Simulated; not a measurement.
# Zn4Ga2Nb10, a composed functional: a self-consistent calculation at fixed positions

Program: an electronic-structure code (development build), plane waves with its own PAW datasets. The cell is a known structure type with other elements put in, then strained and with its atoms displaced. It was generated, and needn't be a real material.

## Input

Lengths are in Å, energies in eV and positions fractional. Keys for the starting density, mixing and convergence are left out.

```yaml
crystal:
  lattice:
    - [-0.003942, 0.004242, 5.026983]
    - [5.129539, -5.143916, 2.505124]
    - [5.149818, 5.160252, -2.513184]
  atoms:
    - { symbol: Zn, position: [0.606432, 0.532531, 0.805699] }
    - { symbol: Zn, position: [0.150642, 0.186353, 0.511959] }
    - { symbol: Zn, position: [0.259919, 0.524271, 0.147267] }
    - { symbol: Zn, position: [0.891517, 0.804633, 0.562341] }
    - { symbol: Ga, position: [0.295214, 0.981109, 0.982591] }
    - { symbol: Ga, position: [0.763296, 0.997591, 0.999456] }
    - { symbol: Nb, position: [0.76821, 0.527829, 0.521098] }
    - { symbol: Nb, position: [0.261273, 0.461237, 0.468561] }
    - { symbol: Nb, position: [0.193407, 0.84845, 0.28321] }
    - { symbol: Nb, position: [0.071853, 0.703368, 0.882467] }
    - { symbol: Nb, position: [0.726381, 0.141666, 0.701274] }
    - { symbol: Nb, position: [0.935384, 0.326269, 0.175017] }
    - { symbol: Nb, position: [0.280783, 0.288888, 0.83728] }
    - { symbol: Nb, position: [0.394086, 0.87429, 0.674543] }
    - { symbol: Nb, position: [0.695978, 0.750497, 0.171249] }
    - { symbol: Nb, position: [0.563905, 0.14548, 0.280972] }
kpoints:
  mp_grid: { grid: [4, 3, 3], shift: [0.0, 0.0, 0.0] }
magnetization:
  spin_polarized: false
scf:
  occupations: { method: fermi_dirac }
  lower_state_search: "off"
hamiltonian:
  pseudopotentials: { kind: paw }
  xc: { exchange: { pbe: 0.68, rpw86: 0.32 }, correlation: vwn5 }
basis:
  ecutwfc: 420
```

## Result

- Free energy: -67207.7347 eV per cell, -4200.4834 eV per atom (its zero depends on the PAW datasets)
- Energy extrapolated to zero smearing: -67207.5081 eV per cell
- Valence electrons: 204
- k-points at the start of the run: 19
- Spin: not polarised

Electrons near each atom are the smooth valence density's integral over a sphere (radii in Å: Zn 1.40, Ga 1.40, Nb 1.40). The spheres may overlap, only waves up to 11 Å⁻¹ are summed, and the values aren't ionic charges.

| Atom | Electrons |
|---|---|
| Zn 1 | 11.58 |
| Zn 2 | 11.96 |
| Zn 3 | 11.92 |
| Zn 4 | 11.93 |
| Ga 5 | 12.83 |
| Ga 6 | 12.84 |
| Nb 7 | 11.68 |
| Nb 8 | 11.80 |
| Nb 9 | 11.51 |
| Nb 10 | 11.54 |
| Nb 11 | 11.46 |
| Nb 12 | 11.37 |
| Nb 13 | 11.44 |
| Nb 14 | 11.48 |
| Nb 15 | 11.57 |
| Nb 16 | 11.37 |

Long-wave Fourier components of the smooth valence density, as its integral over the cell times exp(-iG·r), in electrons:

| h k l | d, Å | Re | Im |
|---|---|---|---|
| 0 0 1 | 7.290 | 2.34 | 3.18 |
| 0 1 0 | 7.267 | 5.35 | 5.68 |
| 0 1 -1 | 5.154 | 12.4 | 3.26 |
| 0 1 1 | 5.140 | 11.4 | 8.98 |
| 1 0 0 | 4.521 | 1.43 | -7.85 |
| 1 0 -1 | 4.519 | -1.48 | 4.84 |
| 1 1 -1 | 4.515 | 0.64 | 4.21 |
| 1 1 0 | 4.513 | -10.2 | 8.62 |
| 0 0 2 | 3.645 | 2.32 | -10.7 |
| 0 2 0 | 3.634 | 4.84 | 2.57 |
| 1 0 1 | 3.400 | -11.5 | -8.00 |
| 1 -1 0 | 3.398 | 2.20 | -0.48 |
| 1 1 -2 | 3.398 | -8.18 | -4.70 |
| 1 0 -2 | 3.397 | 2.85 | -1.74 |

This state isn't known to be the ground state.
